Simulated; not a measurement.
# Ag2Sm2, PBE: a self-consistent calculation at fixed positions

Program: an electronic-structure code (development build), plane waves with its own PAW datasets. The cell matches entry 1509544 of the Crystallography Open Database, at 1.003 times its volume per atom.

## Input

Lengths are in Å, energies in eV and positions fractional. Keys for the starting density, mixing and convergence are left out.

```yaml
crystal:
  lattice:
    - [3.67682819, 0.0, 0.0]
    - [0.0, 7.35365638, 0.0]
    - [0.0, 0.0, 3.67682819]
  atoms:
    - { symbol: Ag, position: [0.0, 0.0, 0.0] }
    - { symbol: Ag, position: [0.0, 0.5, 0.0] }
    - { symbol: Sm, position: [0.5, 0.25, 0.5], spin: 5.0 }
    - { symbol: Sm, position: [0.5, 0.75, 0.5], spin: 5.0 }
kpoints:
  mp_grid: { grid: [5, 3, 5], shift: [0.0, 0.0, 0.0] }
magnetization:
  spin_polarized: true
scf:
  occupations: { method: cold, width: 0.0125 }
hamiltonian:
  pseudopotentials: { kind: paw }
  xc: pbe
basis:
  ecutwfc: 420
```

## Result

- Free energy: -31671.1714 eV per cell, -7917.7928 eV per atom (its zero depends on the PAW datasets)
- Energy extrapolated to zero smearing: -31671.1715 eV per cell
- Valence electrons: 70
- k-points at the start of the run: 38 (the crystal's symmetry wasn't imposed)
- Spin: collinear
- Total spin moment of the cell: about 12.2 μB

Electrons near each atom are the smooth valence density's integral over a sphere (radii in Å: Ag 1.40, Sm 1.40). The spheres may overlap, only waves up to 11 Å⁻¹ are summed, and the values aren't ionic charges. The spin moments are the program's own, from other spheres that don't overlap.

| Atom | Electrons | Spin moment, μB |
|---|---|---|
| Ag 1 | 18.12 | 0.06 |
| Ag 2 | 18.12 | 0.06 |
| Sm 3 | 13.77 | 5.71 |
| Sm 4 | 13.77 | 5.71 |

Long-wave Fourier components of the smooth valence density, as its integral over the cell times exp(-iG·r), in electrons:

| h k l | d, Å | Re | Im |
|---|---|---|---|
| 0 0 1 | 3.677 | 8.03 | 0.00 |
| 0 2 0 | 3.677 | 8.08 | 0.00 |
| 1 0 0 | 3.677 | 8.03 | 0.00 |
| 0 2 1 | 2.600 | 37.5 | 0.00 |
| 0 2 -1 | 2.600 | 37.5 | 0.00 |
| 1 0 1 | 2.600 | 37.5 | 0.00 |
| 1 0 -1 | 2.600 | 37.5 | 0.00 |
| 1 2 0 | 2.600 | 37.5 | 0.00 |
| 1 -2 0 | 2.600 | 37.5 | 0.00 |
| 1 2 1 | 2.123 | 6.29 | 0.00 |
| 1 2 -1 | 2.123 | 6.29 | 0.00 |
| 1 -2 1 | 2.123 | 6.29 | 0.00 |
| 1 -2 -1 | 2.123 | 6.29 | 0.00 |
| 0 0 2 | 1.838 | 23.5 | 0.00 |

This state isn't known to be the ground state. An open f shell has many self-consistent states, and a run often ends in a higher one.
